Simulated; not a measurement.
# AgPd3, PBE with spin-orbit coupling: a self-consistent calculation at fixed positions

Program: an electronic-structure code (development build), plane waves with its own PAW datasets. The cell is a known structure type with other elements put in, then strained and with its atoms displaced. It was generated, and needn't be a real material.

## Input

Lengths are in Å, energies in eV and positions fractional. Keys for the starting density, mixing and convergence are left out.

```yaml
crystal:
  lattice:
    - [3.915561, 0.006358, 0.000796]
    - [0.006358, 3.914979, 0.014053]
    - [0.000796, 0.014053, 3.899609]
  atoms:
    - { symbol: Ag, position: [0.00815, 0.982149, 0.985404] }
    - { symbol: Pd, position: [0.020284, 0.48104, 0.491927] }
    - { symbol: Pd, position: [0.491707, 0.974761, 0.506803] }
    - { symbol: Pd, position: [0.506289, 0.500405, 0.999527] }
kpoints:
  mp_grid: { grid: [5, 5, 5], shift: [0.5, 0.5, 0.0] }
magnetization:
  noncollinear: true
  spin_orbit: true
scf:
  occupations: { method: fermi_dirac, width: 0.1083 }
hamiltonian:
  pseudopotentials: { kind: paw_fr }
  xc: pbe
basis:
  ecutwfc: 420
```

## Result

- Free energy: -28517.6139 eV per cell, -7129.4035 eV per atom (its zero depends on the PAW datasets)
- Energy extrapolated to zero smearing: -28517.5406 eV per cell
- Valence electrons: 73
- k-points at the start of the run: 63
- Spin: spinor wavefunctions, with every site's spin moment under 0.01 μB

Electrons near each atom are the smooth valence density's integral over a sphere (radii in Å: Ag 1.40, Pd 1.40). The spheres may overlap, only waves up to 11 Å⁻¹ are summed, and the values aren't ionic charges.

| Atom | Electrons |
|---|---|
| Ag 1 | 18.31 |
| Pd 2 | 17.36 |
| Pd 3 | 17.37 |
| Pd 4 | 17.36 |

Long-wave Fourier components of the smooth valence density, as its integral over the cell times exp(-iG·r), in electrons:

| h k l | d, Å | Re | Im |
|---|---|---|---|
| 1 0 0 | 3.916 | 0.87 | -2.69 |
| 0 1 0 | 3.915 | 0.80 | 2.23 |
| 0 0 1 | 3.900 | 0.95 | 1.28 |
| 1 1 0 | 2.773 | 1.19 | -1.92 |
| 0 1 1 | 2.773 | 0.65 | 2.98 |
| 1 -1 0 | 2.764 | 1.20 | 1.48 |
| 1 0 1 | 2.764 | 1.01 | 1.81 |
| 1 0 -1 | 2.763 | 0.99 | 1.73 |
| 0 1 -1 | 2.753 | 1.17 | -1.12 |
| 1 1 1 | 2.266 | 35.8 | 2.97 |
| 1 -1 -1 | 2.260 | 35.2 | -5.91 |
| 1 1 -1 | 2.254 | 35.5 | 0.98 |
| 1 -1 1 | 2.250 | 35.4 | -3.97 |
| 2 0 0 | 1.958 | 29.3 | -2.46 |

This state isn't known to be the ground state.
